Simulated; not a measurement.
# O3VCu, PBE +U: a self-consistent calculation at fixed positions

Program: an electronic-structure code (development build), plane waves with its own PAW datasets. The cell is strained, with displaced atoms. It was generated, and needn't be a real material.

## Input

Lengths are in Å, energies in eV and positions fractional. Keys for the starting density, mixing and convergence are left out.

```yaml
crystal:
  lattice:
    - [4.702504, 0.013504, -0.029316]
    - [2.262002, 4.765015, 0.003377]
    - [-2.300494, 1.132713, 4.094112]
  atoms:
    - { symbol: O, position: [0.35109, 0.230913, 0.972483], spin: 0.0 }
    - { symbol: V, position: [0.185139, 0.967117, 0.835384], spin: 2.0 }
    - { symbol: O, position: [0.990409, 0.774602, 0.546301], spin: 0.0 }
    - { symbol: O, position: [0.275156, 0.756237, 0.199301], spin: 0.0 }
    - { symbol: Cu, position: [0.230995, 0.415472, 0.372969], spin: 1.0 }
kpoints:
  mp_grid: { grid: [5, 4, 5], shift: [0.0, 0.0, 0.0] }
magnetization:
  spin_polarized: true
scf:
  occupations: { method: tetrahedron }
hamiltonian:
  pseudopotentials: { kind: paw }
  xc: pbe
  hubbard:
    projectors: all-electron-ortho-atomic
    sites:
      - { species: Cu, l: d, u_eff: 5.72 }
      - { species: V, l: d, u_eff: 2.0 }
basis:
  ecutwfc: 420
```

## Result

- Free energy: -11232.7049 eV per cell, -2246.5410 eV per atom (its zero depends on the PAW datasets)
- Valence electrons: 50
- k-points at the start of the run: 51
- Spin: collinear
- Total spin moment of the cell: about 0.0 μB

Electrons near each atom are the smooth valence density's integral over a sphere (radii in Å: O 0.95, V 1.40, Cu 1.40). The spheres may overlap, only waves up to 11 Å⁻¹ are summed, and the values aren't ionic charges. The spin moments are the program's own, from other spheres that don't overlap.

| Atom | Electrons | Spin moment, μB |
|---|---|---|
| O 1 | 5.48 | -0.09 |
| V 2 | 12.71 | 0.36 |
| O 3 | 5.50 | -0.14 |
| O 4 | 5.50 | -0.20 |
| Cu 5 | 18.12 | -0.03 |

Long-wave Fourier components of the smooth valence density, as the integral over the cell of the density times exp(-iG·r), in electrons:

| h k l | d, Å | Re | Im |
|---|---|---|---|
| 0 1 0 | 4.578 | -2.75 | -0.97 |
| 0 0 1 | 4.075 | -4.58 | -5.91 |
| 1 0 -1 | 3.933 | 0.48 | -3.01 |
| 1 1 0 | 3.917 | -3.25 | 11.7 |
| 1 0 0 | 3.579 | 6.72 | -32.4 |
| 0 1 1 | 3.565 | 10.6 | 15.6 |
| 1 1 -1 | 3.514 | -6.22 | -20.8 |
| 0 1 -1 | 2.700 | 15.1 | -15.9 |
| 1 -1 -1 | 2.638 | -19.8 | -13.4 |
| 1 2 0 | 2.602 | 16.5 | -1.46 |
| 1 1 1 | 2.427 | 15.4 | -6.97 |
| 1 0 -2 | 2.414 | -17.4 | 2.10 |
| 2 1 -1 | 2.351 | -12.6 | -4.43 |
| 1 -1 0 | 2.316 | 6.30 | -0.57 |

This state isn't known to be the ground state.
